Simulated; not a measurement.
# Pr2Se6Yb2, PBE: a self-consistent calculation at fixed positions

Program: an electronic-structure code (development build), plane waves with its own PAW datasets. The cell is strained, with displaced atoms. It was generated, and needn't be a real material.

## Input

Lengths are in Å, energies in eV and positions fractional. Keys for the starting density, mixing and convergence are left out.

```yaml
crystal:
  lattice:
    - [3.953304, -0.116944, 0.004876]
    - [2.166739, -6.520097, 0.034062]
    - [-0.011984, 0.047815, -9.650087]
  atoms:
    - { symbol: Pr, position: [0.825056, 0.471911, 0.768001] }
    - { symbol: Pr, position: [0.244103, 0.509325, 0.248439] }
    - { symbol: Se, position: [0.364206, 0.243861, 0.947263] }
    - { symbol: Se, position: [0.649059, 0.734075, 0.431074] }
    - { symbol: Se, position: [0.637142, 0.745884, 0.070524] }
    - { symbol: Se, position: [0.331756, 0.248913, 0.566488] }
    - { symbol: Yb, position: [0.079565, 0.981521, 0.997393] }
    - { symbol: Yb, position: [0.996017, 0.007828, 0.468056] }
    - { symbol: Se, position: [0.061819, 0.804173, 0.763711] }
    - { symbol: Se, position: [0.863542, 0.149373, 0.242824] }
kpoints:
  mp_grid: { grid: [5, 3, 2], shift: [0.0, 0.0, 0.5] }
magnetization:
  spin_polarized: false
scf:
  occupations: { method: fermi_dirac }
  lower_state_search: "off"
hamiltonian:
  pseudopotentials: { kind: paw }
  xc: pbe
basis:
  ecutwfc: 420
```

## Result

- Free energy: -74286.7140 eV per cell, -7428.6714 eV per atom (its zero depends on the PAW datasets)
- Energy extrapolated to zero smearing: -74286.1906 eV per cell
- Valence electrons: 170
- k-points at the start of the run: 15
- Spin: not polarised

Electrons near each atom are the smooth valence density's integral over a sphere (radii in Å: Pr 1.40, Se 1.40, Yb 1.40). The spheres may overlap, only waves up to 11 Å⁻¹ are summed, and the values aren't ionic charges.

| Atom | Electrons |
|---|---|
| Pr 1 | 10.39 |
| Pr 2 | 10.34 |
| Se 3 | 15.22 |
| Se 4 | 15.15 |
| Se 5 | 15.26 |
| Se 6 | 15.14 |
| Yb 7 | 22.50 |
| Yb 8 | 22.35 |
| Se 9 | 15.13 |
| Se 10 | 15.33 |

Long-wave Fourier components of the smooth valence density, as its integral over the cell times exp(-iG·r), in electrons:

| h k l | d, Å | Re | Im |
|---|---|---|---|
| 0 0 1 | 9.650 | 4.32 | -6.09 |
| 0 1 0 | 6.453 | 34.8 | 2.17 |
| 0 1 -1 | 5.388 | 1.74 | 9.75 |
| 0 1 1 | 5.340 | 0.87 | -2.85 |
| 0 0 2 | 4.825 | 31.4 | 9.63 |
| 0 1 -2 | 3.882 | 42.0 | -7.70 |
| 0 1 2 | 3.846 | 34.3 | 4.25 |
| 1 1 0 | 3.839 | 15.2 | -1.66 |
| 1 0 0 | 3.715 | 27.9 | -5.27 |
| 1 1 -1 | 3.573 | 9.21 | 4.87 |
| 1 1 1 | 3.561 | -7.43 | -13.7 |
| 1 0 1 | 3.468 | 13.5 | -3.84 |
| 1 0 -1 | 3.466 | -19.1 | -12.0 |
| 0 2 0 | 3.227 | -12.3 | -4.02 |

This state isn't known to be the ground state.
